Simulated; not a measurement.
# H4S2, PBE: a self-consistent calculation at fixed positions

Program: an electronic-structure code (development build), plane waves with its own PAW datasets. The cell is strained, with displaced atoms. It was generated, and needn't be a real material.

## Input

Lengths are in Å, energies in eV and positions fractional. Keys for the starting density, mixing and convergence are left out.

```yaml
crystal:
  lattice:
    - [-5.741333, 2.797125, 2.970321]
    - [2.93905, 0.09031, 3.016779]
    - [2.903741, 2.737654, 0.12562]
  atoms:
    - { symbol: H, position: [0.116604, 0.279485, 0.453136] }
    - { symbol: H, position: [0.639059, 0.889743, 0.935885] }
    - { symbol: H, position: [0.329016, 0.171685, 0.089939] }
    - { symbol: H, position: [0.849382, 0.51162, 0.68402] }
    - { symbol: S, position: [0.037223, 0.0422, 0.015194] }
    - { symbol: S, position: [0.525765, 0.538121, 0.564493] }
kpoints:
  mp_grid: { grid: [3, 5, 6], shift: [0.0, 0.5, 0.0] }
magnetization:
  spin_polarized: false
scf:
  occupations: { method: fermi_dirac, width: 0.0872 }
  lower_state_search: "off"
hamiltonian:
  pseudopotentials: { kind: paw }
  xc: pbe
basis:
  ecutwfc: 420
```

## Result

- Free energy: -1860.5741 eV per cell, -310.0957 eV per atom (its zero depends on the PAW datasets)
- Energy extrapolated to zero smearing: -1860.5677 eV per cell
- Valence electrons: 16
- k-points at the start of the run: 46
- Spin: not polarised

Electrons near each atom are the smooth valence density's integral over a sphere (radii in Å: H 0.66, S 1.32). The spheres may overlap, only waves up to 11 Å⁻¹ are summed, and the values aren't ionic charges.

| Atom | Electrons |
|---|---|
| H 1 | 0.41 |
| H 2 | 0.38 |
| H 3 | 0.42 |
| H 4 | 0.41 |
| S 5 | 4.89 |
| S 6 | 4.84 |

Long-wave Fourier components of the smooth valence density, as the integral over the cell of the density times exp(-iG·r), in electrons:

| h k l | d, Å | Re | Im |
|---|---|---|---|
| 1 0 0 | 6.659 | 0.05 | -0.31 |
| 1 -1 -1 | 3.530 | 0.30 | -0.68 |
| 0 1 0 | 3.510 | -0.03 | -0.82 |
| 0 1 1 | 3.404 | 5.64 | -2.94 |
| 2 0 0 | 3.330 | 4.92 | -2.47 |
| 0 0 1 | 3.277 | 0.47 | 1.19 |
| 1 -1 0 | 3.262 | 5.99 | 0.40 |
| 1 0 -1 | 3.214 | 5.37 | 0.21 |
| 1 1 0 | 2.969 | 2.60 | -2.90 |
| 2 -1 -1 | 2.895 | 2.72 | -0.04 |
| 1 0 1 | 2.727 | 2.00 | -1.56 |
| 1 1 1 | 2.698 | 0.16 | 0.68 |
| 2 0 -1 | 2.620 | -0.24 | -0.65 |
| 2 -1 0 | 2.566 | -0.21 | -0.86 |

This state isn't known to be the ground state.
